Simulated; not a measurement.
# N2F6H6Ga2, r2SCAN: a self-consistent calculation at fixed positions

Program: an electronic-structure code (development build), plane waves with its own PAW datasets. The cell is strained, with displaced atoms. It was generated, and needn't be a real material.

## Input

Lengths are in Å, energies in eV and positions fractional. Keys for the starting density, mixing and convergence are left out.

```yaml
crystal:
  lattice:
    - [-5.365544, -0.13539, 0.139921]
    - [-0.13539, -5.514295, -0.029945]
    - [-0.059046, 2.784272, 5.258242]
  atoms:
    - { symbol: "N", position: [0.766552, 0.328508, 0.180799] }
    - { symbol: "N", position: [0.219545, 0.844409, 0.186092] }
    - { symbol: F, position: [0.723795, 0.956322, 0.410467] }
    - { symbol: F, position: [0.279901, 0.458784, 0.405568] }
    - { symbol: F, position: [0.50622, 0.398415, 0.806453] }
    - { symbol: F, position: [0.498821, 0.907039, 0.815897] }
    - { symbol: H, position: [0.722397, 0.542831, 0.277109] }
    - { symbol: H, position: [0.293875, 0.720977, 0.248039] }
    - { symbol: H, position: [0.281799, 0.033464, 0.252697] }
    - { symbol: H, position: [0.703442, 0.237616, 0.27795] }
    - { symbol: Ga, position: [0.748936, 0.142521, 0.801557] }
    - { symbol: Ga, position: [0.256618, 0.647737, 0.802373] }
    - { symbol: H, position: [0.929225, 0.370246, 0.242959] }
    - { symbol: H, position: [0.074134, 0.872562, 0.230392] }
    - { symbol: F, position: [0.989542, 0.380775, 0.768797] }
    - { symbol: F, position: [0.998064, 0.892873, 0.779812] }
kpoints:
  mp_grid: { grid: [4, 4, 4], shift: [0.0, 0.5, 0.5] }
magnetization:
  spin_polarized: false
scf:
  occupations: { method: fermi_dirac }
  lower_state_search: "off"
hamiltonian:
  pseudopotentials: { kind: paw }
  xc: r2scan
basis:
  ecutwfc: 500
```

## Result

- Free energy: -13311.2277 eV per cell, -831.9517 eV per atom (its zero depends on the PAW datasets)
- Energy extrapolated to zero smearing: -13311.2277 eV per cell
- Valence electrons: 84
- k-points at the start of the run: 32
- Spin: not polarised

Electrons near each atom are the smooth valence density's integral over a sphere (radii in Å: N 1.02, F 0.96, H 0.66, Ga 1.40). The spheres may overlap, only waves up to 11 Å⁻¹ are summed, and the values aren't ionic charges.

| Atom | Electrons |
|---|---|
| N 1 | 5.61 |
| N 2 | 5.80 |
| F 3 | 6.71 |
| F 4 | 6.70 |
| F 5 | 6.81 |
| F 6 | 6.78 |
| H 7 | 0.88 |
| H 8 | 1.00 |
| H 9 | 0.97 |
| H 10 | 0.99 |
| Ga 11 | 12.96 |
| Ga 12 | 12.56 |
| H 13 | 1.10 |
| H 14 | 1.49 |
| F 15 | 6.76 |
| F 16 | 6.80 |

Long-wave Fourier components of the smooth valence density, as its integral over the cell times exp(-iG·r), in electrons:

| h k l | d, Å | Re | Im |
|---|---|---|---|
| 1 0 0 | 5.356 | -0.86 | 0.81 |
| 0 0 1 | 5.238 | 6.40 | 25.8 |
| 0 1 -1 | 4.901 | 0.47 | -0.18 |
| 0 1 0 | 4.851 | 1.12 | -0.56 |
| 1 0 1 | 3.843 | -1.28 | -0.31 |
| 1 1 0 | 3.723 | 21.5 | 17.4 |
| 1 1 -1 | 3.654 | 19.5 | -16.5 |
| 1 0 -1 | 3.653 | 0.43 | 0.03 |
| 1 -1 1 | 3.579 | -20.4 | -16.6 |
| 1 -1 0 | 3.480 | -19.6 | 17.2 |
| 0 1 -2 | 2.966 | 0.68 | 0.12 |
| 0 1 1 | 2.933 | 1.20 | 0.62 |
| 0 2 -1 | 2.754 | -13.6 | -0.79 |
| 2 0 0 | 2.678 | -13.2 | 0.73 |

This state isn't known to be the ground state.
